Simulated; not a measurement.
# Nd4Co4As4O3, PBE: a self-consistent calculation at fixed positions

Program: an electronic-structure code (development build), plane waves with its own PAW datasets. The cell is a crystal's, with a point defect. It was generated, and needn't be a real material.

## Input

Lengths are in Å, energies in eV and positions fractional. Keys for the starting density, mixing and convergence are left out.

```yaml
crystal:
  lattice:
    - [4.114181, 4.091296, -0.034583]
    - [-3.952941, 3.929556, 0.077505]
    - [-0.111588, 0.042863, 8.134088]
  atoms:
    - { symbol: Nd, position: [0.2596, 0.004173, 0.145502] }
    - { symbol: Nd, position: [0.764214, 0.495157, 0.133305] }
    - { symbol: Nd, position: [0.74975, 0.981802, 0.881856] }
    - { symbol: Nd, position: [0.246576, 0.494095, 0.858317] }
    - { symbol: Co, position: [0.991581, 0.240633, 0.490436] }
    - { symbol: Co, position: [0.467597, 0.768138, 0.500655] }
    - { symbol: Co, position: [0.514524, 0.236538, 0.498754] }
    - { symbol: Co, position: [0.00076, 0.740712, 0.503593] }
    - { symbol: As, position: [0.232781, 0.021428, 0.651886] }
    - { symbol: As, position: [0.728018, 0.509607, 0.672911] }
    - { symbol: As, position: [0.748094, 0.983609, 0.333364] }
    - { symbol: As, position: [0.252917, 0.490029, 0.33658] }
    - { symbol: O, position: [0.490485, 0.733978, 0.981951] }
    - { symbol: O, position: [0.487568, 0.237755, 0.013614] }
    - { symbol: O, position: [0.022478, 0.770511, 0.00723] }
kpoints:
  mp_grid: { grid: [3, 3, 3], shift: [0.5, 0.0, 0.5] }
magnetization:
  spin_polarized: false
scf:
  occupations: { method: fermi_dirac }
  lower_state_search: "off"
hamiltonian:
  pseudopotentials: { kind: paw }
  xc: pbe
basis:
  ecutwfc: 420
```

## Result

- Free energy: -70964.1649 eV per cell, -4730.9443 eV per atom (its zero depends on the PAW datasets)
- Energy extrapolated to zero smearing: -70962.9697 eV per cell
- Valence electrons: 202
- k-points at the start of the run: 14
- Spin: not polarised

Electrons near each atom are the smooth valence density's integral over a sphere (radii in Å: Nd 1.40, Co 1.39, As 1.40, O 0.95). The spheres may overlap, only waves up to 11 Å⁻¹ are summed, and the values aren't ionic charges.

| Atom | Electrons |
|---|---|
| Nd 1 | 11.70 |
| Nd 2 | 11.56 |
| Nd 3 | 11.71 |
| Nd 4 | 11.61 |
| Co 5 | 16.76 |
| Co 6 | 16.75 |
| Co 7 | 16.74 |
| Co 8 | 16.69 |
| As 9 | 14.36 |
| As 10 | 14.15 |
| As 11 | 14.26 |
| As 12 | 14.22 |
| O 13 | 5.72 |
| O 14 | 5.73 |
| O 15 | 5.73 |

Long-wave Fourier components of the smooth valence density, as its integral over the cell times exp(-iG·r), in electrons:

| h k l | d, Å | Re | Im |
|---|---|---|---|
| 0 0 1 | 8.131 | -44.0 | -2.08 |
| 1 0 0 | 5.802 | -5.48 | -2.63 |
| 0 1 0 | 5.572 | 3.48 | 5.20 |
| 1 0 -1 | 4.749 | -4.92 | 3.75 |
| 1 0 1 | 4.697 | -5.27 | 1.69 |
| 0 1 1 | 4.656 | -5.04 | 3.12 |
| 0 1 -1 | 4.539 | -1.06 | 8.59 |
| 0 0 2 | 4.066 | 45.9 | 0.91 |
| 1 -1 0 | 4.030 | -0.64 | -5.10 |
| 1 1 0 | 4.008 | -0.51 | 4.99 |
| 1 -1 -1 | 3.652 | -9.61 | -7.92 |
| 1 1 1 | 3.611 | 12.8 | 7.58 |
| 1 1 -1 | 3.579 | -16.4 | 3.61 |
| 1 -1 1 | 3.571 | 17.7 | 0.43 |

This state isn't known to be the ground state.
